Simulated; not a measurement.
# Zn2Cu4O6, a composed functional: a self-consistent calculation at fixed positions

Program: an electronic-structure code (development build), plane waves with its own PAW datasets. The cell is a known structure type with other elements put in, then strained and with its atoms displaced. It was generated, and needn't be a real material.

## Input

Lengths are in Å, energies in eV and positions fractional. Keys for the starting density, mixing and convergence are left out.

```yaml
crystal:
  lattice:
    - [4.017746, -0.033444, -0.079633]
    - [-0.078176, 9.308961, -0.022197]
    - [-0.063507, -0.007573, 3.159865]
  atoms:
    - { symbol: Zn, position: [0.260559, 0.249803, 0.362568] }
    - { symbol: Zn, position: [0.757006, 0.75038, 0.667449] }
    - { symbol: Cu, position: [0.738919, 0.082, 0.831528] }
    - { symbol: Cu, position: [0.735116, 0.387843, 0.840796] }
    - { symbol: Cu, position: [0.293242, 0.889801, 0.100964] }
    - { symbol: Cu, position: [0.215266, 0.568744, 0.285591] }
    - { symbol: O, position: [0.722789, 0.265791, 0.415163] }
    - { symbol: O, position: [0.250925, 0.752953, 0.544811] }
    - { symbol: O, position: [0.259955, 0.103661, 0.890521] }
    - { symbol: O, position: [0.268109, 0.405733, 0.904017] }
    - { symbol: O, position: [0.756572, 0.909778, 0.170937] }
    - { symbol: O, position: [0.774932, 0.595175, 0.141502] }
kpoints:
  mp_grid: { grid: [5, 2, 6], shift: [0.5, 0.5, 0.5] }
magnetization:
  spin_polarized: false
scf:
  occupations: { method: fermi_dirac }
  lower_state_search: "off"
hamiltonian:
  pseudopotentials: { kind: paw }
  xc: { exchange: rpbe, correlation: lda }
basis:
  ecutwfc: 420
```

## Result

- Free energy: -36818.1536 eV per cell, -3068.1795 eV per atom (its zero depends on the PAW datasets)
- Energy extrapolated to zero smearing: -36818.0523 eV per cell
- Valence electrons: 136
- k-points at the start of the run: 30
- Spin: not polarised

Electrons near each atom are the smooth valence density's integral over a sphere (radii in Å: Zn 1.40, Cu 1.40, O 0.95). The spheres may overlap, only waves up to 11 Å⁻¹ are summed, and the values aren't ionic charges.

| Atom | Electrons |
|---|---|
| Zn 1 | 11.91 |
| Zn 2 | 11.57 |
| Cu 3 | 18.80 |
| Cu 4 | 19.33 |
| Cu 5 | 19.06 |
| Cu 6 | 19.16 |
| O 7 | 5.83 |
| O 8 | 5.78 |
| O 9 | 5.73 |
| O 10 | 5.74 |
| O 11 | 5.73 |
| O 12 | 5.70 |

Long-wave Fourier components of the smooth valence density, as its integral over the cell times exp(-iG·r), in electrons:

| h k l | d, Å | Re | Im |
|---|---|---|---|
| 0 1 0 | 9.308 | -1.08 | -1.88 |
| 0 2 0 | 4.654 | 2.18 | 6.76 |
| 1 0 0 | 4.015 | -4.46 | 0.77 |
| 1 -1 0 | 3.709 | -20.3 | 0.57 |
| 1 1 0 | 3.664 | 7.66 | 6.78 |
| 0 0 1 | 3.158 | 18.1 | -0.07 |
| 0 3 0 | 3.103 | -2.51 | -0.19 |
| 1 -2 0 | 3.066 | 1.42 | 6.38 |
| 1 2 0 | 3.015 | 1.88 | -8.74 |
| 0 1 -1 | 2.995 | -3.92 | -10.9 |
| 0 1 1 | 2.986 | 27.0 | 4.81 |
| 0 2 -1 | 2.620 | 27.1 | 16.3 |
| 0 2 1 | 2.607 | 22.4 | 9.92 |
| 1 0 -1 | 2.532 | 37.2 | 8.45 |

This state isn't known to be the ground state.
